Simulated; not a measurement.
# CdK2, a composed functional: a self-consistent calculation at fixed positions

Program: an electronic-structure code (development build), plane waves with its own PAW datasets. The cell is a known structure type with other elements put in, then strained and with its atoms displaced. It was generated, and needn't be a real material.

## Input

Lengths are in Å, energies in eV and positions fractional. Keys for the starting density, mixing and convergence are left out.

```yaml
crystal:
  lattice:
    - [-0.017603, 4.388229, 0.044569]
    - [4.325137, -0.017603, 0.015134]
    - [2.126843, 2.106023, -7.685637]
  atoms:
    - { symbol: Cd, position: [0.961236, 0.025778, 0.00318] }
    - { symbol: K, position: [0.421827, 0.366432, 0.284969] }
    - { symbol: K, position: [0.645489, 0.638064, 0.719705] }
kpoints:
  mp_grid: { grid: [4, 4, 3], shift: [0.5, 0.5, 0.0] }
magnetization:
  spin_polarized: false
scf:
  occupations: { method: gaussian, width: 0.2009 }
  lower_state_search: "off"
hamiltonian:
  pseudopotentials: { kind: paw }
  xc: { exchange: rpw86, correlation: pbe }
basis:
  ecutwfc: 420
```

## Result

- Free energy: -11412.9550 eV per cell, -3804.3183 eV per atom (its zero depends on the PAW datasets)
- Energy extrapolated to zero smearing: -11412.9420 eV per cell
- Valence electrons: 38
- k-points at the start of the run: 24
- Spin: not polarised

Electrons near each atom are the smooth valence density's integral over a sphere (radii in Å: Cd 1.40, K 1.40). The spheres may overlap, only waves up to 11 Å⁻¹ are summed, and the values aren't ionic charges.

| Atom | Electrons |
|---|---|
| Cd 1 | 18.64 |
| K 2 | 7.82 |
| K 3 | 7.82 |

Long-wave Fourier components of the smooth valence density, as its integral over the cell times exp(-iG·r), in electrons:

| h k l | d, Å | Re | Im |
|---|---|---|---|
| 0 0 1 | 7.714 | 15.5 | -0.33 |
| 1 0 0 | 4.243 | 6.15 | 5.94 |
| 1 0 1 | 4.198 | 9.76 | 4.93 |
| 0 1 0 | 4.172 | 7.52 | -2.47 |
| 0 1 1 | 4.157 | 8.13 | -2.68 |
| 0 0 2 | 3.857 | 4.40 | -0.29 |
| 1 0 -1 | 3.372 | 22.5 | 2.08 |
| 0 1 -1 | 3.322 | 23.7 | -2.02 |
| 1 0 2 | 3.305 | 24.1 | 0.41 |
| 0 1 2 | 3.299 | 23.8 | -3.29 |
| 1 -1 0 | 3.093 | 22.6 | 3.42 |
| 1 1 1 | 3.067 | 23.4 | -1.54 |
| 1 -1 -1 | 2.880 | 11.3 | 5.50 |
| 1 1 0 | 2.870 | 13.1 | 1.04 |

This state isn't known to be the ground state.
